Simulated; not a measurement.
# Cr2HgS4, a composed functional: a self-consistent calculation at fixed positions

Program: an electronic-structure code (development build), plane waves with its own PAW datasets. The cell is a known structure type with other elements put in, then strained and with its atoms displaced. It was generated, and needn't be a real material.

## Input

Lengths are in Å, energies in eV and positions fractional. Keys for the starting density, mixing and convergence are left out.

```yaml
crystal:
  lattice:
    - [-0.160838, 5.467788, -0.044728]
    - [5.45573, -0.160838, 0.166095]
    - [2.492186, 2.695285, -4.902962]
  atoms:
    - { symbol: Cr, position: [0.538315, 0.418938, 0.012687] }
    - { symbol: Hg, position: [0.958127, 0.033845, 0.037747] }
    - { symbol: Cr, position: [0.747124, 0.217676, 0.536096] }
    - { symbol: S, position: [0.408834, 0.385057, 0.751996] }
    - { symbol: S, position: [0.5929, 0.129736, 0.249374] }
    - { symbol: S, position: [0.883584, 0.812642, 0.754173] }
    - { symbol: S, position: [0.221359, 0.608353, 0.252086] }
kpoints:
  mp_grid: { grid: [4, 4, 4], shift: [0.0, 0.0, 0.0] }
magnetization:
  spin_polarized: false
scf:
  occupations: { method: fermi_dirac }
  lower_state_search: "off"
hamiltonian:
  pseudopotentials: { kind: paw }
  xc: { exchange: rpw86, correlation: lyp }
basis:
  ecutwfc: 420
```

## Result

- Free energy: -24350.7288 eV per cell, -3478.6755 eV per atom (its zero depends on the PAW datasets)
- Energy extrapolated to zero smearing: -24350.5719 eV per cell
- Valence electrons: 72
- k-points at the start of the run: 36
- Spin: not polarised

Electrons near each atom are the smooth valence density's integral over a sphere (radii in Å: Cr 1.40, Hg 1.40, S 1.32). The spheres may overlap, only waves up to 11 Å⁻¹ are summed, and the values aren't ionic charges.

| Atom | Electrons |
|---|---|
| Cr 1 | 14.45 |
| Hg 2 | 18.88 |
| Cr 3 | 13.18 |
| S 4 | 5.63 |
| S 5 | 6.30 |
| S 6 | 5.34 |
| S 7 | 5.21 |

Long-wave Fourier components of the smooth valence density, as its integral over the cell times exp(-iG·r), in electrons:

| h k l | d, Å | Re | Im |
|---|---|---|---|
| 0 0 1 | 4.956 | 16.4 | -2.17 |
| 0 1 0 | 4.897 | 6.00 | -19.9 |
| 1 0 1 | 4.811 | 0.25 | -4.73 |
| 1 0 0 | 4.755 | 0.87 | 17.2 |
| 0 1 1 | 4.652 | 2.74 | -1.41 |
| 1 -1 0 | 3.971 | 11.2 | 0.79 |
| 1 1 1 | 3.747 | 13.9 | -1.84 |
| 1 -1 1 | 3.185 | 31.2 | 2.48 |
| 1 1 0 | 3.037 | 31.6 | 15.5 |
| 1 -1 -1 | 3.020 | 23.6 | -7.03 |
| 1 1 2 | 2.943 | 28.5 | -15.8 |
| 0 1 -1 | 2.904 | 1.62 | 4.19 |
| 1 0 2 | 2.845 | 8.98 | 9.98 |
| 1 0 -1 | 2.810 | 4.89 | -2.79 |

This state isn't known to be the ground state.
